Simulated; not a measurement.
# C2As2Ta2, PBE: a self-consistent calculation at fixed positions

Program: an electronic-structure code (development build), plane waves with its own PAW datasets. The cell is a known structure type with other elements put in, then strained and with its atoms displaced. It was generated, and needn't be a real material.

## Input

Lengths are in Å, energies in eV and positions fractional. Keys for the starting density, mixing and convergence are left out.

```yaml
crystal:
  lattice:
    - [3.341311, 0.067397, -0.006343]
    - [0.067397, 3.156661, 0.011353]
    - [-0.014242, 0.025494, 7.371796]
  atoms:
    - { symbol: C, position: [0.00243, 0.013154, 0.994253] }
    - { symbol: C, position: [0.475511, 0.510982, 0.006857] }
    - { symbol: As, position: [0.514169, 0.012718, 0.617117] }
    - { symbol: As, position: [0.998708, 0.475267, 0.392111] }
    - { symbol: Ta, position: [0.498615, 0.025765, 0.255137] }
    - { symbol: Ta, position: [0.999739, 0.528417, 0.737237] }
kpoints:
  mp_grid: { grid: [5, 6, 3], shift: [0.5, 0.5, 0.0] }
magnetization:
  spin_polarized: false
scf:
  occupations: { method: methfessel_paxton, width: 0.066 }
  lower_state_search: "off"
hamiltonian:
  pseudopotentials: { kind: paw }
  xc: pbe
total_charge: -2
basis:
  ecutwfc: 420
```

## Result

- Free energy: -30037.9113 eV per cell, -5006.3185 eV per atom (its zero depends on the PAW datasets)
- Energy extrapolated to zero smearing: -30037.9113 eV per cell
- Valence electrons: 66
- k-points at the start of the run: 45
- Spin: not polarised

Electrons near each atom are the smooth valence density's integral over a sphere (radii in Å: C 1.06, As 1.40, Ta 1.40). The spheres may overlap, only waves up to 11 Å⁻¹ are summed, and the values aren't ionic charges.

| Atom | Electrons |
|---|---|
| C 1 | 3.54 |
| C 2 | 3.55 |
| As 3 | 15.20 |
| As 4 | 15.17 |
| Ta 5 | 11.92 |
| Ta 6 | 12.02 |

Long-wave Fourier components of the smooth valence density, as its integral over the cell times exp(-iG·r), in electrons:

| h k l | d, Å | Re | Im |
|---|---|---|---|
| 0 0 1 | 7.372 | -15.1 | 0.56 |
| 0 0 2 | 3.686 | -7.09 | -1.03 |
| 1 0 0 | 3.339 | 0.08 | 0.59 |
| 0 1 0 | 3.155 | 0.09 | -2.37 |
| 1 0 -1 | 3.046 | -0.07 | -1.62 |
| 1 0 1 | 3.037 | -1.37 | -0.64 |
| 0 1 1 | 2.908 | -2.01 | 2.03 |
| 0 1 -1 | 2.893 | 3.20 | 1.31 |
| 1 0 -2 | 2.480 | 0.37 | -16.5 |
| 1 0 2 | 2.470 | 1.77 | 16.1 |
| 0 0 3 | 2.457 | 14.4 | -0.70 |
| 0 1 2 | 2.405 | -0.16 | -15.8 |
| 0 1 -2 | 2.388 | -1.87 | 14.8 |
| 1 1 0 | 2.342 | -22.5 | 1.57 |

This state isn't known to be the ground state.
